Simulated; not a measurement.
# SbY, a composed functional: a self-consistent calculation at fixed positions

Program: an electronic-structure code (development build), plane waves with its own PAW datasets. The cell matches entry 1537612 of the Crystallography Open Database, at 1.029 times its volume per atom.

## Input

Lengths are in Å, energies in eV and positions fractional. Keys for the starting density, mixing and convergence are left out.

```yaml
crystal:
  lattice:
    - [0.0, 3.12487788, 3.12487788]
    - [3.12487788, 0.0, 3.12487788]
    - [3.12487788, 3.12487788, 0.0]
  atoms:
    - { symbol: Sb, position: [0.0, 0.0, 0.0] }
    - { symbol: "Y", position: [0.5, 0.5, 0.5] }
kpoints:
  mp_grid: { grid: [5, 5, 5], shift: [0.0, 0.0, 0.0] }
magnetization:
  spin_polarized: false
scf:
  occupations: { method: fermi_dirac }
  lower_state_search: "off"
hamiltonian:
  pseudopotentials: { kind: paw }
  xc: { exchange: b88, correlation: pbe }
basis:
  ecutwfc: 420
```

## Result

- Free energy: -10369.9408 eV per cell, -5184.9704 eV per atom (its zero depends on the PAW datasets)
- Energy extrapolated to zero smearing: -10369.9342 eV per cell
- Valence electrons: 26
- k-points at the start of the run: 10
- Spin: not polarised

Electrons near each atom are the smooth valence density's integral over a sphere (radii in Å: Sb 1.40, Y 1.40). The spheres may overlap, only waves up to 11 Å⁻¹ are summed, and the values aren't ionic charges.

| Atom | Electrons |
|---|---|
| Sb 1 | 13.29 |
| Y 2 | 8.79 |

Long-wave Fourier components of the smooth valence density, as its integral over the cell times exp(-iG·r), in electrons:

| h k l | d, Å | Re | Im |
|---|---|---|---|
| 0 0 1 | 3.608 | 4.01 | 0.00 |
| 0 1 0 | 3.608 | 4.01 | 0.00 |
| 1 0 0 | 3.608 | 4.01 | 0.00 |
| 1 1 1 | 3.608 | 4.01 | 0.00 |
| 0 1 1 | 3.125 | 14.6 | 0.00 |
| 1 0 1 | 3.125 | 14.6 | 0.00 |
| 1 1 0 | 3.125 | 14.6 | 0.00 |
| 0 1 -1 | 2.210 | 9.96 | 0.00 |
| 1 0 -1 | 2.210 | 9.96 | 0.00 |
| 1 1 2 | 2.210 | 9.96 | 0.00 |
| 1 2 1 | 2.210 | 9.96 | 0.00 |
| 1 -1 0 | 2.210 | 9.96 | 0.00 |
| 2 1 1 | 2.210 | 9.96 | 0.00 |
| 0 1 2 | 1.884 | 2.82 | 0.00 |

This state isn't known to be the ground state.
